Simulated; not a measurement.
# F8Cs2As2, r2SCAN: a self-consistent calculation at fixed positions

Program: an electronic-structure code (development build), plane waves with its own PAW datasets. The cell is strained, with displaced atoms. It was generated, and needn't be a real material.

## Input

Lengths are in Å, energies in eV and positions fractional. Keys for the starting density, mixing and convergence are left out.

```yaml
crystal:
  lattice:
    - [6.537252, -0.000924, -0.000518]
    - [-0.000682, 4.833826, 0.001127]
    - [-3.142336, 0.002267, 7.814237]
  atoms:
    - { symbol: F, position: [0.533516, 0.961302, 0.702475] }
    - { symbol: F, position: [0.463617, 0.442424, 0.291446] }
    - { symbol: Cs, position: [0.104063, 0.793206, 0.78571] }
    - { symbol: Cs, position: [0.906562, 0.284123, 0.219757] }
    - { symbol: F, position: [0.488086, 0.352977, 0.871926] }
    - { symbol: F, position: [0.519834, 0.858026, 0.129678] }
    - { symbol: As, position: [0.533831, 0.301034, 0.67938] }
    - { symbol: As, position: [0.452231, 0.784496, 0.305965] }
    - { symbol: F, position: [0.832193, 0.344158, 0.822171] }
    - { symbol: F, position: [0.157526, 0.81159, 0.163871] }
    - { symbol: F, position: [0.226784, 0.305231, 0.588277] }
    - { symbol: F, position: [0.757547, 0.780372, 0.406127] }
kpoints:
  mp_grid: { grid: [3, 4, 3], shift: [0.5, 0.5, 0.5] }
magnetization:
  spin_polarized: false
scf:
  occupations: { method: fermi_dirac, width: 0.0329 }
  lower_state_search: "off"
hamiltonian:
  pseudopotentials: { kind: paw }
  xc: r2scan
basis:
  ecutwfc: 500
```

## Result

- Free energy: -27586.0979 eV per cell, -2298.8415 eV per atom (its zero depends on the PAW datasets)
- Energy extrapolated to zero smearing: -27586.0979 eV per cell
- Valence electrons: 104
- k-points at the start of the run: 18
- Spin: not polarised

Electrons near each atom are the smooth valence density's integral over a sphere (radii in Å: F 0.96, Cs 1.40, As 1.40). The spheres may overlap, only waves up to 11 Å⁻¹ are summed, and the values aren't ionic charges.

| Atom | Electrons |
|---|---|
| F 1 | 6.85 |
| F 2 | 6.85 |
| Cs 3 | 6.69 |
| Cs 4 | 6.69 |
| F 5 | 6.78 |
| F 6 | 6.80 |
| As 7 | 15.69 |
| As 8 | 15.86 |
| F 9 | 6.76 |
| F 10 | 6.77 |
| F 11 | 6.76 |
| F 12 | 6.77 |

Long-wave Fourier components of the smooth valence density, as its integral over the cell times exp(-iG·r), in electrons:

| h k l | d, Å | Re | Im |
|---|---|---|---|
| 0 0 1 | 7.814 | -6.99 | -0.56 |
| 1 0 0 | 6.065 | -32.4 | -0.94 |
| 1 0 -1 | 5.996 | 12.0 | -0.24 |
| 0 1 0 | 4.834 | -2.68 | 0.31 |
| 0 1 1 | 4.112 | 32.0 | -3.10 |
| 0 1 -1 | 4.110 | -29.7 | 6.17 |
| 1 0 1 | 4.106 | 3.06 | 0.11 |
| 1 0 -2 | 4.042 | 26.9 | -0.89 |
| 0 0 2 | 3.907 | -36.2 | -1.89 |
| 1 -1 0 | 3.780 | -5.83 | -1.79 |
| 1 1 0 | 3.780 | 6.36 | -0.65 |
| 1 -1 -1 | 3.764 | -37.5 | -4.11 |
| 1 1 -1 | 3.762 | 35.0 | -3.19 |
| 2 0 -1 | 3.268 | -5.86 | 0.00 |

This state isn't known to be the ground state.
